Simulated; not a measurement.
# Cr2F6TiSe2, PBE +U: a self-consistent calculation at fixed positions

Program: an electronic-structure code (development build), plane waves with its own PAW datasets. The cell is a stack of two films. It was generated, and needn't be a real material.

## Input

Lengths are in Å, energies in eV and positions fractional. Keys for the starting density, mixing and convergence are left out.

```yaml
crystal:
  lattice:
    - [4.159406, 0.044546, -0.188581]
    - [-2.121319, -3.853855, 0.042811]
    - [-0.479981, 0.140243, 10.881741]
  atoms:
    - { symbol: Cr, position: [0.88193, 0.21267, 0.166898] }
    - { symbol: Cr, position: [0.578972, 0.633539, 0.402081] }
    - { symbol: F, position: [0.038991, 0.837182, 0.467434] }
    - { symbol: F, position: [0.130415, 0.006832, 0.127542] }
    - { symbol: F, position: [0.541255, 0.907551, 0.278348] }
    - { symbol: F, position: [0.126653, 0.404797, 0.391554] }
    - { symbol: F, position: [0.7047, 0.488402, 0.216035] }
    - { symbol: F, position: [0.208669, 0.544113, 0.041442] }
    - { symbol: Ti, position: [0.866694, 0.159012, 0.757146] }
    - { symbol: Se, position: [0.514719, 0.470527, 0.860413] }
    - { symbol: Se, position: [0.177267, 0.837878, 0.665275] }
kpoints:
  mp_grid: { grid: [5, 5, 2], shift: [0.0, 0.0, 0.5] }
magnetization:
  spin_polarized: true
scf:
  occupations: { method: fermi_dirac, width: 0.0204 }
hamiltonian:
  pseudopotentials: { kind: paw }
  xc: pbe
  hubbard:
    projectors: all-electron-ortho-atomic
    sites: [{ species: Cr, l: d, u_eff: 6.75 }]
basis:
  ecutwfc: 420
```

## Result

- Free energy: -25035.7619 eV per cell, -2275.9784 eV per atom (its zero depends on the PAW datasets)
- Energy extrapolated to zero smearing: -25035.7584 eV per cell
- Valence electrons: 114
- k-points at the start of the run: 25
- Spin: collinear
- Total spin moment of the cell: about 6.3 μB

Electrons near each atom are the smooth valence density's integral over a sphere (radii in Å: Cr 1.40, F 0.96, Ti 1.40, Se 1.40). The spheres may overlap, only waves up to 11 Å⁻¹ are summed, and the values aren't ionic charges. The spin moments are the program's own, from other spheres that don't overlap.

| Atom | Electrons | Spin moment, μB |
|---|---|---|
| Cr 1 | 13.94 | 2.32 |
| Cr 2 | 14.87 | 2.46 |
| F 3 | 6.79 | -0.05 |
| F 4 | 6.75 | -0.06 |
| F 5 | 6.82 | -0.02 |
| F 6 | 6.87 | -0.01 |
| F 7 | 6.77 | -0.04 |
| F 8 | 6.66 | -0.04 |
| Ti 9 | 10.67 | -0.14 |
| Se 10 | 14.88 | -0.03 |
| Se 11 | 14.99 | -0.03 |

Long-wave Fourier components of the smooth valence density, as its integral over the cell times exp(-iG·r), in electrons:

| h k l | d, Å | Re | Im |
|---|---|---|---|
| 0 0 1 | 10.846 | -2.04 | -8.85 |
| 0 0 2 | 5.423 | -20.5 | 2.20 |
| 0 1 0 | 3.830 | -8.39 | 4.98 |
| 1 -1 0 | 3.682 | 7.10 | 6.48 |
| 0 1 -1 | 3.643 | -4.24 | -23.0 |
| 0 0 3 | 3.615 | -9.61 | -19.1 |
| 1 0 0 | 3.611 | 5.41 | -0.64 |
| 0 1 1 | 3.580 | -8.99 | -16.4 |
| 1 -1 -1 | 3.559 | -12.3 | 5.20 |
| 1 0 -1 | 3.524 | -13.5 | 3.13 |
| 1 -1 1 | 3.419 | 12.6 | 6.35 |
| 1 0 1 | 3.336 | 7.53 | 2.37 |
| 0 1 -2 | 3.170 | -7.34 | 37.6 |
| 1 -1 -2 | 3.145 | 19.6 | -26.6 |

This state isn't known to be the ground state.
